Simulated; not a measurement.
# Ni3Ta, r2SCAN with spin-orbit coupling: a self-consistent calculation at fixed positions

Program: an electronic-structure code (development build), plane waves with its own PAW datasets. The cell is strained, with displaced atoms. It was generated, and needn't be a real material.

## Input

Lengths are in Å, energies in eV and positions fractional. Keys for the starting density, mixing and convergence are left out.

```yaml
crystal:
  lattice:
    - [0.001759, 3.630616, 0.000491]
    - [3.630108, 0.001759, -0.000203]
    - [1.816142, 1.815682, -3.733166]
  atoms:
    - { symbol: Ni, position: [0.775101, 0.28218, 0.461986], spin: 2, spin_axis: [0.40081, 0.40071, -0.82388] }
    - { symbol: Ni, position: [0.261286, 0.814464, 0.500339], spin: 2, spin_axis: [0.40081, 0.40071, -0.82388] }
    - { symbol: Ta, position: [0.004072, 0.966706, 0.998182] }
    - { symbol: Ni, position: [0.511905, 0.495931, 0.001171], spin: 2, spin_axis: [0.40081, 0.40071, -0.82388] }
kpoints:
  mp_grid: { grid: [6, 6, 5], shift: [0.5, 0.5, 0.5] }
magnetization:
  noncollinear: true
  spin_orbit: true
scf:
  occupations: { method: fermi_dirac }
hamiltonian:
  pseudopotentials: { kind: paw_fr }
  xc: r2scan
basis:
  ecutwfc: 500
```

## Result

- Free energy: -27452.6074 eV per cell, -6863.1519 eV per atom (its zero depends on the PAW datasets)
- Energy extrapolated to zero smearing: -27452.5823 eV per cell
- Valence electrons: 67
- k-points at the start of the run: 180
- Spin: spinor wavefunctions, with every site's spin moment under 0.01 μB

Electrons near each atom are the smooth valence density's integral over a sphere (radii in Å: Ni 1.38, Ta 1.40). The spheres may overlap, only waves up to 11 Å⁻¹ are summed, and the values aren't ionic charges.

| Atom | Electrons |
|---|---|
| Ni 1 | 18.06 |
| Ni 2 | 18.05 |
| Ta 3 | 11.45 |
| Ni 4 | 18.07 |

Long-wave Fourier components of the smooth valence density, as its integral over the cell times exp(-iG·r), in electrons:

| h k l | d, Å | Re | Im |
|---|---|---|---|
| 0 0 1 | 3.733 | -6.37 | -3.53 |
| 1 0 0 | 3.265 | -5.73 | 0.75 |
| 0 1 1 | 3.265 | -13.3 | 2.49 |
| 1 0 1 | 3.265 | -4.75 | 1.07 |
| 0 1 0 | 3.265 | -4.42 | 0.29 |
| 1 1 1 | 2.568 | -5.84 | 7.63 |
| 1 -1 0 | 2.566 | -6.72 | -7.18 |
| 1 1 0 | 2.116 | 34.7 | -8.73 |
| 1 1 2 | 2.116 | 35.2 | -3.69 |
| 1 -1 -1 | 2.115 | 35.6 | -0.44 |
| 1 -1 1 | 2.114 | 35.4 | 4.61 |
| 1 0 -1 | 2.053 | -10.5 | 1.42 |
| 0 1 2 | 2.053 | 0.00 | 0.25 |
| 0 1 -1 | 2.053 | -6.74 | 0.19 |

This state isn't known to be the ground state.
